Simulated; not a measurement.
# Si2CaCo2, PBE: a self-consistent calculation at fixed positions

Program: an electronic-structure code (development build), plane waves with its own PAW datasets. The cell is a known structure type with other elements put in, at an estimated volume. It was generated, and needn't be a real material.

## Input

Lengths are in Å, energies in eV and positions fractional. Keys for the starting density, mixing and convergence are left out.

```yaml
crystal:
  lattice:
    - [0.0, 3.980728, 0.0]
    - [3.980728, 0.0, 0.0]
    - [1.990364, 1.990364, -4.926643]
  atoms:
    - { symbol: Si, position: [0.384, 0.384, 0.232] }
    - { symbol: Si, position: [0.616, 0.616, 0.768] }
    - { symbol: Ca, position: [0.0, 0.0, 0.0] }
    - { symbol: Co, position: [0.75, 0.25, 0.5] }
    - { symbol: Co, position: [0.25, 0.75, 0.5] }
kpoints:
  mp_grid: { grid: [5, 5, 4], shift: [0.0, 0.0, 0.0] }
magnetization:
  spin_polarized: false
scf:
  occupations: { method: fermi_dirac }
  lower_state_search: "off"
hamiltonian:
  pseudopotentials: { kind: paw }
  xc: pbe
basis:
  ecutwfc: 420
```

## Result

- Free energy: -13343.4160 eV per cell, -2668.6832 eV per atom (its zero depends on the PAW datasets)
- Energy extrapolated to zero smearing: -13343.3662 eV per cell
- Valence electrons: 52
- k-points at the start of the run: 33
- Spin: not polarised

Electrons near each atom are the smooth valence density's integral over a sphere (radii in Å: Si 1.40, Ca 1.40, Co 1.39). The spheres may overlap, only waves up to 11 Å⁻¹ are summed, and the values aren't ionic charges.

| Atom | Electrons |
|---|---|
| Si 1 | 3.67 |
| Si 2 | 3.67 |
| Ca 3 | 8.58 |
| Co 4 | 16.74 |
| Co 5 | 16.74 |

Long-wave Fourier components of the smooth valence density, as its integral over the cell times exp(-iG·r), in electrons:

| h k l | d, Å | Re | Im |
|---|---|---|---|
| 0 0 1 | 4.927 | -21.9 | 0.00 |
| 0 1 0 | 3.691 | 4.00 | 0.00 |
| 0 1 1 | 3.691 | 4.00 | 0.00 |
| 1 0 0 | 3.691 | 4.00 | 0.00 |
| 1 0 1 | 3.691 | 4.00 | 0.00 |
| 1 1 1 | 2.815 | -17.3 | 0.00 |
| 1 -1 0 | 2.815 | -17.3 | 0.00 |
| 0 1 2 | 2.533 | 5.44 | 0.00 |
| 0 1 -1 | 2.533 | 5.44 | 0.00 |
| 1 0 2 | 2.533 | 5.44 | 0.00 |
| 1 0 -1 | 2.533 | 5.44 | 0.00 |
| 0 0 2 | 2.463 | 26.0 | 0.00 |
| 1 1 0 | 2.444 | 27.0 | 0.00 |
| 1 1 2 | 2.444 | 27.0 | 0.00 |

This state isn't known to be the ground state.
